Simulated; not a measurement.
# Pr2Fe4, PBE +U with spin-orbit coupling: a self-consistent calculation at fixed positions

Program: an electronic-structure code (development build), plane waves with its own PAW datasets. The cell matches entry 1523021 of the Crystallography Open Database, at 1.036 times its volume per atom.

## Input

Lengths are in Å, energies in eV and positions fractional. Keys for the starting density, mixing and convergence are left out.

```yaml
crystal:
  lattice:
    - [0.0, 3.900557, 3.900557]
    - [3.900557, 0.0, 3.900557]
    - [3.900557, 3.900557, 0.0]
  atoms:
    - { symbol: Pr, position: [0.0, 0.0, 0.0] }
    - { symbol: Pr, position: [0.25, 0.25, 0.25] }
    - { symbol: Fe, position: [0.625, 0.625, 0.625] }
    - { symbol: Fe, position: [0.125, 0.625, 0.625] }
    - { symbol: Fe, position: [0.625, 0.625, 0.125] }
    - { symbol: Fe, position: [0.625, 0.125, 0.625] }
kpoints:
  mp_grid: { grid: [4, 4, 4], shift: [0.0, 0.0, 0.0] }
magnetization:
  noncollinear: true
  spin_orbit: true
scf:
  occupations: { method: gaussian, width: 0.0534 }
hamiltonian:
  pseudopotentials: { kind: paw_fr }
  xc: pbe
  hubbard:
    projectors: all-electron-ortho-atomic
    sites: [{ species: Pr, l: f, u_eff: 4.84 }]
basis:
  ecutwfc: 420
```

## Result

- Free energy: -31798.5816 eV per cell, -5299.7636 eV per atom (its zero depends on the PAW datasets)
- Energy extrapolated to zero smearing: -31798.5644 eV per cell
- Valence electrons: 90
- k-points at the start of the run: 36 (the crystal's symmetry wasn't imposed)
- Spin: spinor wavefunctions, with every site's spin moment under 0.01 μB

Electrons near each atom are the smooth valence density's integral over a sphere (radii in Å: Pr 1.40, Fe 1.40). The spheres may overlap, only waves up to 11 Å⁻¹ are summed, and the values aren't ionic charges.

| Atom | Electrons |
|---|---|
| Pr 1 | 10.42 |
| Pr 2 | 10.42 |
| Fe 3 | 15.39 |
| Fe 4 | 15.39 |
| Fe 5 | 15.39 |
| Fe 6 | 15.39 |

Eigenvalues of the Hubbard occupation matrices (spin and orbital together):

- Pr 1 4f: 0.01 0.01 0.01 0.01 0.01 0.01 0.01 0.01 0.01 0.01 0.01 0.01 0.99 0.99
- Pr 2 4f: 0.01 0.01 0.01 0.01 0.01 0.01 0.01 0.01 0.01 0.01 0.01 0.01 0.99 0.99

Long-wave Fourier components of the smooth valence density, as its integral over the cell times exp(-iG·r), in electrons:

| h k l | d, Å | Re | Im |
|---|---|---|---|
| 0 0 1 | 4.504 | -10.7 | 10.7 |
| 0 1 0 | 4.504 | -10.7 | 10.7 |
| 1 0 0 | 4.504 | -10.7 | 10.7 |
| 1 1 1 | 4.504 | -10.7 | -10.7 |
| 0 1 -1 | 2.758 | 9.72 | 0.00 |
| 1 0 -1 | 2.758 | 9.70 | 0.00 |
| 1 1 2 | 2.758 | 9.72 | 0.00 |
| 1 2 1 | 2.758 | 9.70 | 0.00 |
| 1 -1 0 | 2.758 | 9.72 | 0.00 |
| 2 1 1 | 2.758 | 9.72 | 0.00 |
| 0 1 2 | 2.352 | 17.3 | 17.3 |
| 0 2 1 | 2.352 | 17.3 | 17.3 |
| 1 0 2 | 2.352 | 17.3 | 17.3 |
| 1 1 -1 | 2.352 | 17.3 | -17.3 |

This state isn't known to be the ground state. An open f shell has many self-consistent states, and a run often ends in a higher one.
